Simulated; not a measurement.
# Hg4Si4S8, a composed functional: a self-consistent calculation at fixed positions

Program: an electronic-structure code (development build), plane waves with its own PAW datasets. The cell is a known structure type with other elements put in, then strained and with its atoms displaced. It was generated, and needn't be a real material.

## Input

Lengths are in Å, energies in eV and positions fractional. Keys for the starting density, mixing and convergence are left out.

```yaml
crystal:
  lattice:
    - [3.964479, 0.03394, -0.004823]
    - [0.115968, 13.522841, -0.22883]
    - [-0.00839, -0.116487, 6.953628]
  atoms:
    - { symbol: Hg, position: [0.991155, 0.358508, 0.572822] }
    - { symbol: Hg, position: [0.993279, 0.643295, 0.060921] }
    - { symbol: Hg, position: [0.034395, 0.155288, 0.24186] }
    - { symbol: Hg, position: [0.975657, 0.842108, 0.730194] }
    - { symbol: Si, position: [0.516466, 0.395665, 0.076826] }
    - { symbol: Si, position: [0.51673, 0.607897, 0.57498] }
    - { symbol: Si, position: [0.493261, 0.111289, 0.765413] }
    - { symbol: Si, position: [0.505268, 0.908855, 0.240171] }
    - { symbol: S, position: [0.011108, 0.512464, 0.280416] }
    - { symbol: S, position: [0.992915, 0.47333, 0.803323] }
    - { symbol: S, position: [0.98197, 0.250121, 0.967784] }
    - { symbol: S, position: [0.970494, 0.767586, 0.459776] }
    - { symbol: S, position: [0.453106, 0.293474, 0.461564] }
    - { symbol: S, position: [0.487987, 0.730936, 0.975718] }
    - { symbol: S, position: [0.011933, 0.039344, 0.464472] }
    - { symbol: S, position: [0.030383, 0.954837, 0.977516] }
kpoints:
  mp_grid: { grid: [5, 2, 3], shift: [0.0, 0.5, 0.0] }
magnetization:
  spin_polarized: false
scf:
  occupations: { method: fermi_dirac }
  lower_state_search: "off"
hamiltonian:
  pseudopotentials: { kind: paw }
  xc: { exchange: r2scan, correlation: pbesol }
basis:
  ecutwfc: 500
```

## Result

- Free energy: -65194.3940 eV per cell, -4074.6496 eV per atom (its zero depends on the PAW datasets)
- Energy extrapolated to zero smearing: -65194.3902 eV per cell
- Valence electrons: 144
- k-points at the start of the run: 15
- Spin: not polarised

Electrons near each atom are the smooth valence density's integral over a sphere (radii in Å: Hg 1.40, Si 1.40, S 1.32). The spheres may overlap, only waves up to 11 Å⁻¹ are summed, and the values aren't ionic charges.

| Atom | Electrons |
|---|---|
| Hg 1 | 19.07 |
| Hg 2 | 18.76 |
| Hg 3 | 18.75 |
| Hg 4 | 18.94 |
| Si 5 | 2.52 |
| Si 6 | 2.40 |
| Si 7 | 2.40 |
| Si 8 | 2.50 |
| S 9 | 5.28 |
| S 10 | 5.44 |
| S 11 | 5.29 |
| S 12 | 5.52 |
| S 13 | 5.62 |
| S 14 | 5.42 |
| S 15 | 5.34 |
| S 16 | 5.35 |

Long-wave Fourier components of the smooth valence density, as its integral over the cell times exp(-iG·r), in electrons:

| h k l | d, Å | Re | Im |
|---|---|---|---|
| 0 1 0 | 13.516 | -4.65 | -0.16 |
| 0 0 1 | 6.951 | 0.62 | -0.29 |
| 0 2 0 | 6.758 | -19.3 | 3.45 |
| 0 1 -1 | 6.268 | 14.2 | 22.9 |
| 0 1 1 | 6.098 | -16.3 | 20.1 |
| 0 2 -1 | 4.929 | 38.9 | -26.0 |
| 0 2 1 | 4.766 | -38.6 | -28.4 |
| 0 3 0 | 4.505 | -1.08 | -2.67 |
| 1 0 0 | 3.964 | 67.7 | -0.50 |
| 0 3 -1 | 3.840 | -1.82 | 14.0 |
| 1 1 0 | 3.821 | -6.16 | -2.10 |
| 1 -1 0 | 3.786 | 4.32 | -2.12 |
| 0 3 1 | 3.724 | 3.16 | 14.4 |
| 0 0 2 | 3.475 | 2.67 | -16.4 |

This state isn't known to be the ground state.
